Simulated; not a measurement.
# YI6LiCs2, r2SCAN: a self-consistent calculation at fixed positions

Program: an electronic-structure code (development build), plane waves with its own PAW datasets. The cell is a known structure type with other elements put in, at an estimated volume. It was generated, and needn't be a real material.

## Input

Lengths are in Å, energies in eV and positions fractional. Keys for the starting density, mixing and convergence are left out.

```yaml
crystal:
  lattice:
    - [0.0, 5.875654, 5.875654]
    - [5.875654, 0.0, 5.875654]
    - [5.875654, 5.875654, 0.0]
  atoms:
    - { symbol: "Y", position: [0.0, 0.0, 0.0] }
    - { symbol: I, position: [0.74954, 0.25046, 0.25046] }
    - { symbol: I, position: [0.25046, 0.74954, 0.25046] }
    - { symbol: I, position: [0.25046, 0.74954, 0.74954] }
    - { symbol: I, position: [0.74954, 0.25046, 0.74954] }
    - { symbol: I, position: [0.25046, 0.25046, 0.74954] }
    - { symbol: I, position: [0.74954, 0.74954, 0.25046] }
    - { symbol: Li, position: [0.5, 0.5, 0.5] }
    - { symbol: Cs, position: [0.25, 0.25, 0.25] }
    - { symbol: Cs, position: [0.75, 0.75, 0.75] }
kpoints:
  mp_grid: { grid: [3, 3, 3], shift: [0.0, 0.0, 0.0] }
magnetization:
  spin_polarized: false
scf:
  occupations: { method: cold, width: 0.0646 }
  lower_state_search: "off"
hamiltonian:
  pseudopotentials: { kind: paw }
  xc: r2scan
basis:
  ecutwfc: 500
```

## Result

- Free energy: -60621.4875 eV per cell, -6062.1488 eV per atom (its zero depends on the PAW datasets)
- Energy extrapolated to zero smearing: -60621.4875 eV per cell
- Valence electrons: 134
- k-points at the start of the run: 4
- Spin: not polarised

Electrons near each atom are the smooth valence density's integral over a sphere (radii in Å: Y 1.40, I 1.40, Li 1.40, Cs 1.40). The spheres may overlap, only waves up to 11 Å⁻¹ are summed, and the values aren't ionic charges.

| Atom | Electrons |
|---|---|
| Y 1 | 8.78 |
| I 2 | 15.18 |
| I 3 | 15.18 |
| I 4 | 15.18 |
| I 5 | 15.18 |
| I 6 | 15.18 |
| I 7 | 15.18 |
| Li 8 | 2.44 |
| Cs 9 | 6.66 |
| Cs 10 | 6.66 |

Long-wave Fourier components of the smooth valence density, as its integral over the cell times exp(-iG·r), in electrons:

| h k l | d, Å | Re | Im |
|---|---|---|---|
| 0 0 1 | 6.785 | 6.27 | 0.00 |
| 0 1 0 | 6.785 | 6.27 | 0.00 |
| 1 0 0 | 6.785 | 6.27 | 0.00 |
| 1 1 1 | 6.785 | 6.27 | 0.00 |
| 0 1 1 | 5.876 | 27.3 | 0.00 |
| 1 0 1 | 5.876 | 27.3 | 0.00 |
| 1 1 0 | 5.876 | 27.3 | 0.00 |
| 0 1 -1 | 4.155 | -6.85 | 0.00 |
| 1 0 -1 | 4.155 | -6.85 | 0.00 |
| 1 1 2 | 4.155 | -6.85 | 0.00 |
| 1 2 1 | 4.155 | -6.85 | 0.00 |
| 1 -1 0 | 4.155 | -6.85 | 0.00 |
| 2 1 1 | 4.155 | -6.85 | 0.00 |
| 0 1 2 | 3.543 | 4.25 | 0.00 |

This state isn't known to be the ground state.
